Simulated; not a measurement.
# TlCd2Ce, PBE: a self-consistent calculation at fixed positions

Program: an electronic-structure code (development build), plane waves with its own PAW datasets. The cell is a known structure type with other elements put in, then strained and with its atoms displaced. It was generated, and needn't be a real material.

## Input

Lengths are in Å, energies in eV and positions fractional. Keys for the starting density, mixing and convergence are left out.

```yaml
crystal:
  lattice:
    - [-0.038599, 3.502641, 3.498022]
    - [3.512402, -0.036385, 3.495807]
    - [3.510451, 3.498476, -0.034435]
  atoms:
    - { symbol: Tl, position: [0.006326, 0.982881, 0.022976] }
    - { symbol: Cd, position: [0.25996, 0.254189, 0.243563] }
    - { symbol: Cd, position: [0.75718, 0.768282, 0.733582] }
    - { symbol: Ce, position: [0.51752, 0.50979, 0.483676] }
kpoints:
  mp_grid: { grid: [5, 5, 5], shift: [0.0, 0.5, 0.0] }
magnetization:
  spin_polarized: false
scf:
  occupations: { method: fermi_dirac }
  lower_state_search: "off"
hamiltonian:
  pseudopotentials: { kind: paw }
  xc: pbe
basis:
  ecutwfc: 420
```

## Result

- Free energy: -34528.6435 eV per cell, -8632.1609 eV per atom (its zero depends on the PAW datasets)
- Energy extrapolated to zero smearing: -34528.5357 eV per cell
- Valence electrons: 65
- k-points at the start of the run: 63
- Spin: not polarised

Electrons near each atom are the smooth valence density's integral over a sphere (radii in Å: Tl 1.40, Cd 1.40, Ce 1.40). The spheres may overlap, only waves up to 11 Å⁻¹ are summed, and the values aren't ionic charges.

| Atom | Electrons |
|---|---|
| Tl 1 | 11.43 |
| Cd 2 | 18.95 |
| Cd 3 | 18.95 |
| Ce 4 | 9.48 |

Long-wave Fourier components of the smooth valence density, as its integral over the cell times exp(-iG·r), in electrons:

| h k l | d, Å | Re | Im |
|---|---|---|---|
| 1 0 0 | 4.083 | 1.90 | 0.42 |
| 0 1 0 | 4.080 | 3.50 | 1.29 |
| 0 0 1 | 4.077 | 1.09 | -2.08 |
| 1 1 1 | 4.024 | 2.03 | -0.21 |
| 0 1 1 | 3.530 | -15.8 | -0.09 |
| 1 0 1 | 3.518 | -15.9 | -2.04 |
| 1 1 0 | 3.514 | -15.6 | 3.21 |
| 1 -1 0 | 2.507 | 31.9 | -0.57 |
| 1 0 -1 | 2.504 | 31.7 | -3.01 |
| 0 1 -1 | 2.498 | 31.4 | -2.44 |
| 1 1 2 | 2.478 | 31.5 | -0.64 |
| 1 2 1 | 2.478 | 31.3 | -3.07 |
| 2 1 1 | 2.475 | 31.3 | -3.62 |
| 1 -1 -1 | 2.139 | 2.69 | 0.27 |

This state isn't known to be the ground state.
